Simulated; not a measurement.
# OSrCu2N, PBE: a self-consistent calculation at fixed positions

Program: an electronic-structure code (development build), plane waves with its own PAW datasets. The cell is a crystal's, with a point defect. It was generated, and needn't be a real material.

## Input

Lengths are in Å, energies in eV and positions fractional. Keys for the starting density, mixing and convergence are left out.

```yaml
crystal:
  lattice:
    - [2.149964, 3.711831, -0.005549]
    - [-2.145054, 3.708997, 0.006117]
    - [-0.016137, -2.473202, 5.344388]
  atoms:
    - { symbol: O, position: [0.500186, 0.502557, 0.504026] }
    - { symbol: Sr, position: [0.99791, 0.004054, 0.002596] }
    - { symbol: Cu, position: [0.188747, 0.190773, 0.567495] }
    - { symbol: Cu, position: [0.811199, 0.818162, 0.435196] }
    - { symbol: "N", position: [0.457457, 0.283292, 0.258071] }
kpoints:
  mp_grid: { grid: [5, 5, 4], shift: [0.0, 0.5, 0.5] }
magnetization:
  spin_polarized: false
scf:
  occupations: { method: fermi_dirac }
  lower_state_search: "off"
hamiltonian:
  pseudopotentials: { kind: paw }
  xc: pbe
basis:
  ecutwfc: 420
```

## Result

- Free energy: -17742.0458 eV per cell, -3548.4092 eV per atom (its zero depends on the PAW datasets)
- Energy extrapolated to zero smearing: -17742.0008 eV per cell
- Valence electrons: 59
- k-points at the start of the run: 50
- Spin: not polarised

Electrons near each atom are the smooth valence density's integral over a sphere (radii in Å: O 0.95, Sr 1.40, Cu 1.40, N 1.02). The spheres may overlap, only waves up to 11 Å⁻¹ are summed, and the values aren't ionic charges.

| Atom | Electrons |
|---|---|
| O 1 | 5.64 |
| Sr 2 | 8.03 |
| Cu 3 | 18.32 |
| Cu 4 | 18.42 |
| N 5 | 4.92 |

Long-wave Fourier components of the smooth valence density, as its integral over the cell times exp(-iG·r), in electrons:

| h k l | d, Å | Re | Im |
|---|---|---|---|
| 0 0 1 | 5.345 | -29.9 | -4.15 |
| 0 1 0 | 3.623 | 12.3 | -4.21 |
| 1 0 0 | 3.619 | 8.98 | -0.99 |
| 1 1 -1 | 3.615 | 8.42 | -0.59 |
| 1 0 -1 | 3.380 | -10.9 | -3.44 |
| 1 1 0 | 3.367 | -12.0 | 4.11 |
| 0 1 -1 | 3.365 | -8.75 | -0.20 |
| 0 1 1 | 2.731 | 5.53 | 0.10 |
| 1 1 -2 | 2.723 | 9.82 | -2.76 |
| 1 0 1 | 2.720 | 8.24 | 2.78 |
| 0 0 2 | 2.672 | 23.3 | -0.81 |
| 1 0 -2 | 2.434 | 26.8 | 1.11 |
| 1 1 1 | 2.426 | 26.7 | -0.42 |
| 0 1 -2 | 2.422 | 24.7 | 2.18 |

This state isn't known to be the ground state.
